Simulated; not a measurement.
# Sc4Ge7, r2SCAN: a self-consistent calculation at fixed positions

Program: an electronic-structure code (development build), plane waves with its own PAW datasets. The cell is a crystal's, with a point defect. It was generated, and needn't be a real material.

## Input

Lengths are in Å, energies in eV and positions fractional. Keys for the starting density, mixing and convergence are left out.

```yaml
crystal:
  lattice:
    - [3.765376, 0.056952, 0.052312]
    - [1.718883, -7.384938, -3.613285]
    - [-0.103648, 0.036213, -7.350756]
  atoms:
    - { symbol: Sc, position: [0.120798, 0.798251, 0.454602] }
    - { symbol: Sc, position: [0.105784, 0.770928, 0.979781] }
    - { symbol: Sc, position: [0.878888, 0.22389, 0.037684] }
    - { symbol: Sc, position: [0.881623, 0.226712, 0.535416] }
    - { symbol: Ge, position: [0.800983, 0.496653, 0.128954] }
    - { symbol: Ge, position: [0.7455, 0.489286, 0.62285] }
    - { symbol: Ge, position: [0.224397, 0.523962, 0.377967] }
    - { symbol: Ge, position: [0.226471, 0.507441, 0.864982] }
    - { symbol: Ge, position: [0.453201, 0.089872, 0.321471] }
    - { symbol: Ge, position: [0.449512, 0.114199, 0.795381] }
    - { symbol: Ge, position: [0.534105, 0.874085, 0.690673] }
kpoints:
  mp_grid: { grid: [5, 3, 3], shift: [0.5, 0.5, 0.5] }
magnetization:
  spin_polarized: false
scf:
  occupations: { method: gaussian, width: 0.0102 }
  lower_state_search: "off"
hamiltonian:
  pseudopotentials: { kind: paw }
  xc: r2scan
basis:
  ecutwfc: 500
```

## Result

- Free energy: -38686.2288 eV per cell, -3516.9299 eV per atom (its zero depends on the PAW datasets)
- Energy extrapolated to zero smearing: -38686.2286 eV per cell
- Valence electrons: 142
- k-points at the start of the run: 23
- Spin: not polarised

Electrons near each atom are the smooth valence density's integral over a sphere (radii in Å: Sc 1.40, Ge 1.40). The spheres may overlap, only waves up to 11 Å⁻¹ are summed, and the values aren't ionic charges.

| Atom | Electrons |
|---|---|
| Sc 1 | 9.60 |
| Sc 2 | 9.69 |
| Sc 3 | 9.66 |
| Sc 4 | 9.79 |
| Ge 5 | 13.21 |
| Ge 6 | 13.27 |
| Ge 7 | 13.28 |
| Ge 8 | 13.15 |
| Ge 9 | 13.11 |
| Ge 10 | 13.11 |
| Ge 11 | 13.20 |

Long-wave Fourier components of the smooth valence density, as its integral over the cell times exp(-iG·r), in electrons:

| h k l | d, Å | Re | Im |
|---|---|---|---|
| 0 1 0 | 7.429 | -14.7 | -5.24 |
| 0 0 1 | 6.614 | -7.45 | 11.4 |
| 0 1 1 | 6.560 | -9.69 | 4.20 |
| 0 1 -1 | 4.127 | -1.24 | -8.33 |
| 0 2 1 | 4.087 | -13.7 | -5.97 |
| 0 2 0 | 3.714 | 21.0 | -10.5 |
| 1 0 0 | 3.675 | -2.74 | -3.99 |
| 0 1 2 | 3.674 | -13.8 | 10.9 |
| 1 1 0 | 3.622 | -9.38 | 1.31 |
| 1 0 -1 | 3.388 | 9.80 | 13.2 |
| 1 1 1 | 3.312 | 4.14 | -3.38 |
| 0 0 2 | 3.307 | 0.86 | 5.85 |
| 0 2 2 | 3.280 | -6.54 | 13.0 |
| 1 -1 -1 | 3.109 | 9.50 | -1.20 |

This state isn't known to be the ground state.
